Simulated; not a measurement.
# Tm2S4Rb2, a composed functional: a self-consistent calculation at fixed positions

Program: an electronic-structure code (development build), plane waves with its own PAW datasets. The cell is strained, with displaced atoms. It was generated, and needn't be a real material.

## Input

Lengths are in Å, energies in eV and positions fractional. Keys for the starting density, mixing and convergence are left out.

```yaml
crystal:
  lattice:
    - [6.189541, 3.574492, -0.005108]
    - [-2.010225, 3.482771, 0.005125]
    - [-2.046392, 1.151245, 7.734769]
  atoms:
    - { symbol: Tm, position: [0.24502, 0.245848, 0.530715] }
    - { symbol: Tm, position: [0.720569, 0.689184, 0.523902] }
    - { symbol: S, position: [0.130635, 0.674893, 0.673618] }
    - { symbol: S, position: [0.614435, 0.100863, 0.720745] }
    - { symbol: S, position: [0.358325, 0.810132, 0.289885] }
    - { symbol: S, position: [0.885144, 0.343842, 0.296183] }
    - { symbol: Rb, position: [0.005001, 0.976743, 0.001945] }
    - { symbol: Rb, position: [0.460758, 0.609579, 0.973319] }
kpoints:
  mp_grid: { grid: [3, 5, 3], shift: [0.0, 0.0, 0.0] }
magnetization:
  spin_polarized: false
scf:
  occupations: { method: fermi_dirac, width: 0.0277 }
  lower_state_search: standard
hamiltonian:
  pseudopotentials: { kind: paw }
  xc: { exchange: r2scan, correlation: pbe }
basis:
  ecutwfc: 500
```

## Result

- Free energy: -36031.9004 eV per cell, -4503.9876 eV per atom (its zero depends on the PAW datasets)
- Energy extrapolated to zero smearing: -36031.8562 eV per cell
- Valence electrons: 88
- k-points at the start of the run: 23
- Spin: not polarised

Electrons near each atom are the smooth valence density's integral over a sphere (radii in Å: Tm 1.40, S 1.32, Rb 1.40). The spheres may overlap, only waves up to 11 Å⁻¹ are summed, and the values aren't ionic charges.

| Atom | Electrons |
|---|---|
| Tm 1 | 20.81 |
| Tm 2 | 20.64 |
| S 3 | 5.53 |
| S 4 | 5.45 |
| S 5 | 5.29 |
| S 6 | 5.23 |
| Rb 7 | 7.51 |
| Rb 8 | 7.55 |

Long-wave Fourier components of the smooth valence density, as its integral over the cell times exp(-iG·r), in electrons:

| h k l | d, Å | Re | Im |
|---|---|---|---|
| 0 0 1 | 7.731 | -33.0 | 8.02 |
| 1 0 0 | 7.063 | -2.71 | -3.45 |
| 1 0 -1 | 5.666 | 1.55 | 2.29 |
| 1 0 1 | 4.856 | 2.66 | -3.17 |
| 0 1 1 | 3.894 | 7.83 | 4.77 |
| 0 1 0 | 3.889 | -4.35 | 4.53 |
| 0 0 2 | 3.866 | 31.5 | -10.9 |
| 1 0 -2 | 3.634 | 1.10 | 0.30 |
| 2 0 0 | 3.531 | -23.5 | -5.33 |
| 1 -1 -1 | 3.466 | -23.4 | -0.01 |
| 1 1 0 | 3.465 | -19.1 | -11.3 |
| 2 0 -1 | 3.417 | 28.0 | 13.9 |
| 1 1 1 | 3.357 | 28.6 | 1.71 |
| 1 -1 0 | 3.352 | 28.0 | 1.02 |

This state isn't known to be the ground state.
